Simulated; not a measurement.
# Co2Sc2O6, PBE with on-site exact exchange: a self-consistent calculation at fixed positions

Program: an electronic-structure code (development build), plane waves with its own PAW datasets. The cell is a known structure type with other elements put in, at an estimated volume. It was generated, and needn't be a real material.

## Input

Lengths are in Å, energies in eV and positions fractional. Keys for the starting density, mixing and convergence are left out.

```yaml
crystal:
  lattice:
    - [5.1310467, 0.0, 0.0]
    - [-2.56552385, 4.44361959, 0.0]
    - [0.0, 0.0, 4.38540958]
  atoms:
    - { symbol: Co, position: [0.0, 0.0, 0.0] }
    - { symbol: Co, position: [0.0, 0.0, 0.5] }
    - { symbol: Sc, position: [0.3333, 0.6667, 0.75] }
    - { symbol: Sc, position: [0.6666, 0.3333, 0.25] }
    - { symbol: O, position: [0.1462, 0.8538, 0.25] }
    - { symbol: O, position: [0.2924, 0.1462, 0.75] }
    - { symbol: O, position: [0.1462, 0.2924, 0.25] }
    - { symbol: O, position: [0.8538, 0.1462, 0.75] }
    - { symbol: O, position: [0.7076, 0.8538, 0.25] }
    - { symbol: O, position: [0.8538, 0.7076, 0.75] }
kpoints:
  mp_grid: { grid: [4, 4, 4], shift: [0.0, 0.0, 0.0] }
magnetization:
  spin_polarized: true
scf:
  occupations: { method: gaussian, width: 0.0388 }
hamiltonian:
  pseudopotentials: { kind: paw }
  xc: pbe
  hubbard:
    projectors: all-electron-ortho-atomic
    sites: [{ species: Co, l: d, exx: { coeff: 0.14 } }]
basis:
  ecutwfc: 420
```

## Result

- Free energy: -17913.1339 eV per cell, -1791.3134 eV per atom (its zero depends on the PAW datasets)
- Energy extrapolated to zero smearing: -17913.1339 eV per cell
- Valence electrons: 92
- k-points at the start of the run: 21
- Spin: collinear, with every site's spin moment under 0.01 μB

Electrons near each atom are the smooth valence density's integral over a sphere (radii in Å: Co 1.39, Sc 1.40, O 0.95). The spheres may overlap, only waves up to 11 Å⁻¹ are summed, and the values aren't ionic charges.

| Atom | Electrons |
|---|---|
| Co 1 | 21.48 |
| Co 2 | 21.48 |
| Sc 3 | 9.14 |
| Sc 4 | 9.14 |
| O 5 | 5.90 |
| O 6 | 5.90 |
| O 7 | 5.90 |
| O 8 | 5.90 |
| O 9 | 5.90 |
| O 10 | 5.90 |

Long-wave Fourier components of the smooth valence density, as its integral over the cell times exp(-iG·r), in electrons:

| h k l | d, Å | Re | Im |
|---|---|---|---|
| 0 1 0 | 4.444 | 31.0 | 0.00 |
| 1 0 0 | 4.444 | 31.0 | 0.00 |
| 1 -1 0 | 4.444 | 31.0 | 0.00 |
| 0 1 1 | 3.121 | -5.26 | 0.00 |
| 0 1 -1 | 3.121 | 5.26 | 0.00 |
| 1 0 1 | 3.121 | 5.26 | 0.00 |
| 1 0 -1 | 3.121 | -5.26 | 0.00 |
| 1 -1 1 | 3.121 | -5.26 | 0.00 |
| 1 -1 -1 | 3.121 | 5.26 | 0.00 |
| 1 1 0 | 2.566 | 26.7 | 0.00 |
| 1 -2 0 | 2.566 | 26.7 | 0.00 |
| 2 -1 0 | 2.566 | 26.7 | 0.01 |
| 0 2 0 | 2.222 | 6.57 | 0.00 |
| 2 0 0 | 2.222 | 6.58 | 0.00 |

This state isn't known to be the ground state.
